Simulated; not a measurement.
# BaNa2P2O8, r2SCAN: a self-consistent calculation at fixed positions

Program: an electronic-structure code (development build), plane waves with its own PAW datasets. The cell is a known structure type with other elements put in, at an estimated volume, with no exact symmetry. It was generated, and needn't be a real material.

## Input

Lengths are in Å, energies in eV and positions fractional. Keys for the starting density, mixing and convergence are left out.

```yaml
crystal:
  lattice:
    - [5.06752158, -0.04621712, -0.04728793]
    - [-2.57378615, 4.31206118, 0.00658423]
    - [-2.62246962, 1.42136032, 8.38014818]
  atoms:
    - { symbol: Ba, position: [0.058092, 0.009956, 0.015617] }
    - { symbol: Na, position: [0.171701, 0.820558, 0.522743] }
    - { symbol: Na, position: [0.826794, 0.16806, 0.4874] }
    - { symbol: P, position: [0.566871, 0.405354, 0.738638] }
    - { symbol: P, position: [0.45746, 0.630101, 0.279834] }
    - { symbol: O, position: [0.634524, 0.374629, 0.914117] }
    - { symbol: O, position: [0.37025, 0.648841, 0.085354] }
    - { symbol: O, position: [0.583717, 0.190215, 0.651912] }
    - { symbol: O, position: [0.832214, 0.739142, 0.656377] }
    - { symbol: O, position: [0.253207, 0.458371, 0.655776] }
    - { symbol: O, position: [0.449839, 0.887899, 0.353896] }
    - { symbol: O, position: [0.146354, 0.262711, 0.330772] }
    - { symbol: O, position: [0.750552, 0.596337, 0.335337] }
kpoints:
  mp_grid: { grid: [4, 4, 2], shift: [0.0, 0.5, 0.0] }
magnetization:
  spin_polarized: false
scf:
  occupations: { method: gaussian, width: 0.0227 }
  lower_state_search: "off"
hamiltonian:
  pseudopotentials: { kind: paw }
  xc: r2scan
basis:
  ecutwfc: 500
```

## Result

- Free energy: -15014.6446 eV per cell, -1154.9727 eV per atom (its zero depends on the PAW datasets)
- Energy extrapolated to zero smearing: -15014.6408 eV per cell
- Valence electrons: 86
- k-points at the start of the run: 16
- Spin: not polarised

Electrons near each atom are the smooth valence density's integral over a sphere (radii in Å: Ba 1.40, Na 1.40, P 1.39, O 0.95). The spheres may overlap, only waves up to 11 Å⁻¹ are summed, and the values aren't ionic charges.

| Atom | Electrons |
|---|---|
| Ba 1 | 7.26 |
| Na 2 | 8.79 |
| Na 3 | 8.85 |
| P 4 | 9.09 |
| P 5 | 8.26 |
| O 6 | 5.94 |
| O 7 | 5.75 |
| O 8 | 5.82 |
| O 9 | 5.70 |
| O 10 | 5.72 |
| O 11 | 5.77 |
| O 12 | 5.61 |
| O 13 | 5.89 |

Long-wave Fourier components of the smooth valence density, as its integral over the cell times exp(-iG·r), in electrons:

| h k l | d, Å | Re | Im |
|---|---|---|---|
| 0 0 1 | 8.361 | -18.9 | -0.53 |
| 1 -1 -1 | 4.341 | -1.96 | -1.35 |
| 1 0 0 | 4.250 | -3.85 | -0.04 |
| 0 1 0 | 4.233 | -2.77 | 1.02 |
| 0 0 2 | 4.181 | 7.55 | -1.91 |
| 1 -1 0 | 4.135 | 1.51 | -1.25 |
| 1 0 -1 | 4.116 | 1.55 | -2.06 |
| 0 1 1 | 4.048 | 2.01 | -3.75 |
| 1 -1 -2 | 3.621 | -12.1 | -1.06 |
| 0 1 -1 | 3.553 | -11.9 | 2.21 |
| 1 0 1 | 3.529 | -10.9 | -2.78 |
| 1 0 -2 | 3.309 | 17.2 | -0.39 |
| 1 -1 1 | 3.288 | 19.8 | -2.57 |
| 0 1 2 | 3.247 | 18.1 | 1.18 |

This state isn't known to be the ground state.
